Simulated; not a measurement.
# O6HgV2, a composed functional: a self-consistent calculation at fixed positions

Program: an electronic-structure code (development build), plane waves with its own PAW datasets. The cell is a known structure type with other elements put in, at an estimated volume. It was generated, and needn't be a real material.

## Input

Lengths are in Å, energies in eV and positions fractional. Keys for the starting density, mixing and convergence are left out.

```yaml
crystal:
  lattice:
    - [0.0, 3.5990056, 0.0]
    - [4.72016371, -1.7995028, 0.0]
    - [2.63747198, 0.0, -6.52797773]
  atoms:
    - { symbol: O, position: [0.306, 0.612, 0.5623] }
    - { symbol: O, position: [0.694, 0.388, 0.4377] }
    - { symbol: Hg, position: [0.0, 0.0, 0.0] }
    - { symbol: V, position: [0.188, 0.376, 0.3603] }
    - { symbol: V, position: [0.812, 0.624, 0.6397] }
    - { symbol: O, position: [0.331, 0.662, 0.1265] }
    - { symbol: O, position: [0.669, 0.338, 0.8735] }
    - { symbol: O, position: [0.027, 0.054, 0.3024] }
    - { symbol: O, position: [0.973, 0.946, 0.6976] }
kpoints:
  mp_grid: { grid: [5, 4, 3], shift: [0.5, 0.5, 0.0] }
magnetization:
  spin_polarized: false
scf:
  occupations: { method: fermi_dirac, width: 0.0444 }
  lower_state_search: "off"
hamiltonian:
  pseudopotentials: { kind: paw }
  xc:
    exchange: { pbe: { weight: 1.0, kappa: 0.658, mu: 0.11 } }
    correlation: { pbe: { weight: 1.0, beta: 0.0867 } }
basis:
  ecutwfc: 420
```

## Result

- Free energy: -22706.0612 eV per cell, -2522.8957 eV per atom (its zero depends on the PAW datasets)
- Energy extrapolated to zero smearing: -22706.0612 eV per cell
- Valence electrons: 82
- k-points at the start of the run: 30
- Spin: not polarised

Electrons near each atom are the smooth valence density's integral over a sphere (radii in Å: O 0.95, Hg 1.40, V 1.40). The spheres may overlap, only waves up to 11 Å⁻¹ are summed, and the values aren't ionic charges.

| Atom | Electrons |
|---|---|
| O 1 | 5.70 |
| O 2 | 5.70 |
| Hg 3 | 18.47 |
| V 4 | 14.06 |
| V 5 | 14.06 |
| O 6 | 5.64 |
| O 7 | 5.64 |
| O 8 | 5.63 |
| O 9 | 5.63 |

Long-wave Fourier components of the smooth valence density, as its integral over the cell times exp(-iG·r), in electrons:

| h k l | d, Å | Re | Im |
|---|---|---|---|
| 0 0 1 | 6.528 | -3.06 | 0.00 |
| 0 1 1 | 4.497 | 14.8 | 0.00 |
| 0 1 0 | 4.377 | -2.25 | 0.00 |
| 1 0 0 | 3.329 | 21.4 | 0.00 |
| 1 -1 0 | 3.329 | 21.4 | 0.00 |
| 0 1 2 | 3.268 | 29.6 | 0.00 |
| 0 0 2 | 3.264 | 9.08 | 0.00 |
| 1 0 1 | 3.153 | -10.1 | 0.00 |
| 1 -1 -1 | 3.153 | -10.1 | 0.00 |
| 0 1 -1 | 3.133 | 29.4 | 0.00 |
| 1 0 -1 | 2.808 | 19.9 | 0.00 |
| 1 -1 1 | 2.808 | 19.9 | 0.00 |
| 1 0 2 | 2.517 | 3.57 | 0.00 |
| 1 -1 -2 | 2.517 | 3.57 | 0.00 |

This state isn't known to be the ground state.
